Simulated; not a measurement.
# CaInB2F6, r2SCAN: a self-consistent calculation at fixed positions

Program: an electronic-structure code (development build), plane waves with its own PAW datasets. The cell is a known structure type with other elements put in, at an estimated volume, with no exact symmetry. It was generated, and needn't be a real material.

## Input

Lengths are in Å, energies in eV and positions fractional. Keys for the starting density, mixing and convergence are left out.

```yaml
crystal:
  lattice:
    - [2.57537168, 4.51201307, -0.02084121]
    - [-2.50050181, 4.46878612, 0.06915789]
    - [-2.62475766, 1.50596071, 5.72357499]
  atoms:
    - { symbol: Ca, position: [0.968062, 0.026678, 0.947473] }
    - { symbol: In, position: [0.543317, 0.97615, 0.506692] }
    - { symbol: B, position: [0.24251, 0.516609, 0.714302] }
    - { symbol: B, position: [0.75146, 0.507757, 0.269835] }
    - { symbol: F, position: [0.50912, 0.255705, 0.701947] }
    - { symbol: F, position: [0.291836, 0.80153, 0.7119] }
    - { symbol: F, position: [0.94905, 0.50913, 0.74515] }
    - { symbol: F, position: [0.519431, 0.811202, 0.257631] }
    - { symbol: F, position: [0.693635, 0.253205, 0.273901] }
    - { symbol: F, position: [0.070392, 0.45986, 0.299668] }
kpoints:
  mp_grid: { grid: [4, 5, 3], shift: [0.0, 0.5, 0.0] }
magnetization:
  spin_polarized: false
scf:
  occupations: { method: gaussian, width: 0.073 }
  lower_state_search: "off"
hamiltonian:
  pseudopotentials: { kind: paw }
  xc: r2scan
basis:
  ecutwfc: 500
```

## Result

- Free energy: -12599.6617 eV per cell, -1259.9662 eV per atom (its zero depends on the PAW datasets)
- Energy extrapolated to zero smearing: -12599.6469 eV per cell
- Valence electrons: 71
- k-points at the start of the run: 31
- Spin: not polarised

Electrons near each atom are the smooth valence density's integral over a sphere (radii in Å: Ca 1.40, In 1.40, B 1.15, F 0.96). The spheres may overlap, only waves up to 11 Å⁻¹ are summed, and the values aren't ionic charges.

| Atom | Electrons |
|---|---|
| Ca 1 | 8.43 |
| In 2 | 11.77 |
| B 3 | 4.05 |
| B 4 | 4.48 |
| F 5 | 6.91 |
| F 6 | 6.79 |
| F 7 | 6.84 |
| F 8 | 6.90 |
| F 9 | 6.83 |
| F 10 | 6.79 |

Long-wave Fourier components of the smooth valence density, as its integral over the cell times exp(-iG·r), in electrons:

| h k l | d, Å | Re | Im |
|---|---|---|---|
| 0 0 1 | 5.668 | -10.8 | 2.98 |
| 1 1 0 | 4.329 | -6.02 | 0.44 |
| 0 1 1 | 4.283 | -2.75 | 0.61 |
| 1 0 0 | 4.278 | -6.69 | 4.16 |
| 1 1 1 | 3.989 | 8.74 | 2.09 |
| 1 0 -1 | 3.984 | 5.77 | -2.98 |
| 0 1 0 | 3.841 | 4.13 | -1.25 |
| 0 1 2 | 3.108 | 22.8 | 0.93 |
| 1 1 -1 | 3.070 | 18.0 | -6.18 |
| 1 0 1 | 3.035 | 21.6 | 2.92 |
| 0 0 2 | 2.834 | -18.9 | 1.92 |
| 1 0 -2 | 2.736 | 4.03 | -6.87 |
| 1 1 2 | 2.726 | 1.21 | 2.92 |
| 0 1 -1 | 2.641 | 0.82 | -1.82 |

This state isn't known to be the ground state.
